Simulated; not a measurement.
# Br4PdCs2, r2SCAN: a self-consistent calculation at fixed positions

Program: an electronic-structure code (development build), plane waves with its own PAW datasets. The cell is a known structure type with other elements put in, then strained and with its atoms displaced. It was generated, and needn't be a real material.

## Input

Lengths are in Å, energies in eV and positions fractional. Keys for the starting density, mixing and convergence are left out.

```yaml
crystal:
  lattice:
    - [7.460538, -0.006142, -0.003353]
    - [-0.006142, 7.458453, -0.001918]
    - [-0.00195, -0.001115, 4.328417]
  atoms:
    - { symbol: Br, position: [0.240782, 0.252094, 0.992983] }
    - { symbol: Br, position: [0.732932, 0.231581, 0.972065] }
    - { symbol: Br, position: [0.749098, 0.760956, 0.018044] }
    - { symbol: Br, position: [0.259924, 0.792062, 0.988987] }
    - { symbol: Pd, position: [0.988745, 0.006199, 0.02085] }
    - { symbol: Cs, position: [0.469596, 0.989441, 0.494639] }
    - { symbol: Cs, position: [0.037523, 0.505066, 0.557115] }
kpoints:
  mp_grid: { grid: [3, 3, 4], shift: [0.5, 0.5, 0.5] }
magnetization:
  spin_polarized: false
scf:
  occupations: { method: fermi_dirac, width: 0.0346 }
  lower_state_search: "off"
hamiltonian:
  pseudopotentials: { kind: paw }
  xc: r2scan
basis:
  ecutwfc: 500
```

## Result

- Free energy: -29537.1293 eV per cell, -4219.5899 eV per atom (its zero depends on the PAW datasets)
- Energy extrapolated to zero smearing: -29537.1293 eV per cell
- Valence electrons: 64
- k-points at the start of the run: 18
- Spin: not polarised

Electrons near each atom are the smooth valence density's integral over a sphere (radii in Å: Br 1.40, Pd 1.40, Cs 1.40). The spheres may overlap, only waves up to 11 Å⁻¹ are summed, and the values aren't ionic charges.

| Atom | Electrons |
|---|---|
| Br 1 | 6.14 |
| Br 2 | 6.08 |
| Br 3 | 6.09 |
| Br 4 | 6.18 |
| Pd 5 | 17.06 |
| Cs 6 | 6.77 |
| Cs 7 | 6.73 |

Long-wave Fourier components of the smooth valence density, as its integral over the cell times exp(-iG·r), in electrons:

| h k l | d, Å | Re | Im |
|---|---|---|---|
| 1 0 0 | 7.460 | 15.8 | -1.89 |
| 0 1 0 | 7.458 | 19.3 | -0.13 |
| 1 -1 0 | 5.279 | 3.31 | 1.88 |
| 1 1 0 | 5.270 | 3.18 | 0.12 |
| 0 0 1 | 4.328 | 22.6 | 0.54 |
| 1 0 -1 | 3.745 | 12.4 | 2.74 |
| 0 1 -1 | 3.744 | 13.7 | 2.23 |
| 0 1 1 | 3.743 | 15.6 | -4.26 |
| 1 0 1 | 3.743 | 13.7 | 2.38 |
| 2 0 0 | 3.730 | 5.17 | 0.67 |
| 0 2 0 | 3.729 | 6.58 | 1.00 |
| 1 -1 -1 | 3.348 | 19.4 | 4.79 |
| 1 -1 1 | 3.347 | 19.3 | -2.86 |
| 1 1 -1 | 3.347 | 19.2 | 1.84 |

This state isn't known to be the ground state.
